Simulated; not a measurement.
# P2Sr2Ag2, a composed functional: a self-consistent calculation at fixed positions

Program: an electronic-structure code (development build), plane waves with its own PAW datasets. The cell is a known structure type with other elements put in, at an estimated volume, with no exact symmetry. It was generated, and needn't be a real material.

## Input

Lengths are in Å, energies in eV and positions fractional. Keys for the starting density, mixing and convergence are left out.

```yaml
crystal:
  lattice:
    - [4.38035971, -0.03825094, -0.12715336]
    - [-2.22330573, 3.76396829, -0.03721053]
    - [-0.23735003, -0.2172373, 8.30942824]
  atoms:
    - { symbol: P, position: [0.3739, 0.684876, 0.237432] }
    - { symbol: P, position: [0.64667, 0.373185, 0.747188] }
    - { symbol: Sr, position: [0.012783, 0.977931, 0.023045] }
    - { symbol: Sr, position: [0.991937, 0.035164, 0.488186] }
    - { symbol: Ag, position: [0.358216, 0.696128, 0.734729] }
    - { symbol: Ag, position: [0.594707, 0.326478, 0.236657] }
kpoints:
  mp_grid: { grid: [5, 5, 2], shift: [0.5, 0.0, 0.5] }
magnetization:
  spin_polarized: false
scf:
  occupations: { method: cold, width: 0.1338 }
  lower_state_search: "off"
hamiltonian:
  pseudopotentials: { kind: paw }
  xc: { exchange: slater, correlation: lyp }
basis:
  ecutwfc: 420
```

## Result

- Free energy: -23031.8253 eV per cell, -3838.6375 eV per atom (its zero depends on the PAW datasets)
- Energy extrapolated to zero smearing: -23031.8261 eV per cell
- Valence electrons: 68
- k-points at the start of the run: 25
- Spin: not polarised

Electrons near each atom are the smooth valence density's integral over a sphere (radii in Å: P 1.39, Sr 1.40, Ag 1.40). The spheres may overlap, only waves up to 11 Å⁻¹ are summed, and the values aren't ionic charges.

| Atom | Electrons |
|---|---|
| P 1 | 4.74 |
| P 2 | 4.51 |
| Sr 3 | 8.12 |
| Sr 4 | 8.06 |
| Ag 5 | 18.24 |
| Ag 6 | 18.39 |

Long-wave Fourier components of the smooth valence density, as the integral over the cell of the density times exp(-iG·r), in electrons:

| h k l | d, Å | Re | Im |
|---|---|---|---|
| 0 0 1 | 8.290 | 0.00 | -1.86 |
| 0 0 2 | 4.145 | -23.4 | -6.91 |
| 1 -1 0 | 3.809 | 0.73 | -1.90 |
| 1 0 0 | 3.744 | -12.9 | -3.12 |
| 0 1 0 | 3.740 | -2.99 | 0.93 |
| 1 0 -1 | 3.515 | -15.1 | -1.01 |
| 1 -1 -1 | 3.492 | 21.5 | 1.57 |
| 0 1 -1 | 3.480 | 21.2 | -0.05 |
| 1 -1 1 | 3.431 | -20.3 | -10.9 |
| 0 1 1 | 3.343 | -21.1 | -0.22 |
| 1 0 1 | 3.318 | 14.3 | 2.59 |
| 1 0 -2 | 2.891 | 29.2 | -0.43 |
| 0 1 -2 | 2.854 | 18.6 | -2.56 |
| 1 -1 -2 | 2.838 | 16.8 | 1.10 |

This state isn't known to be the ground state.
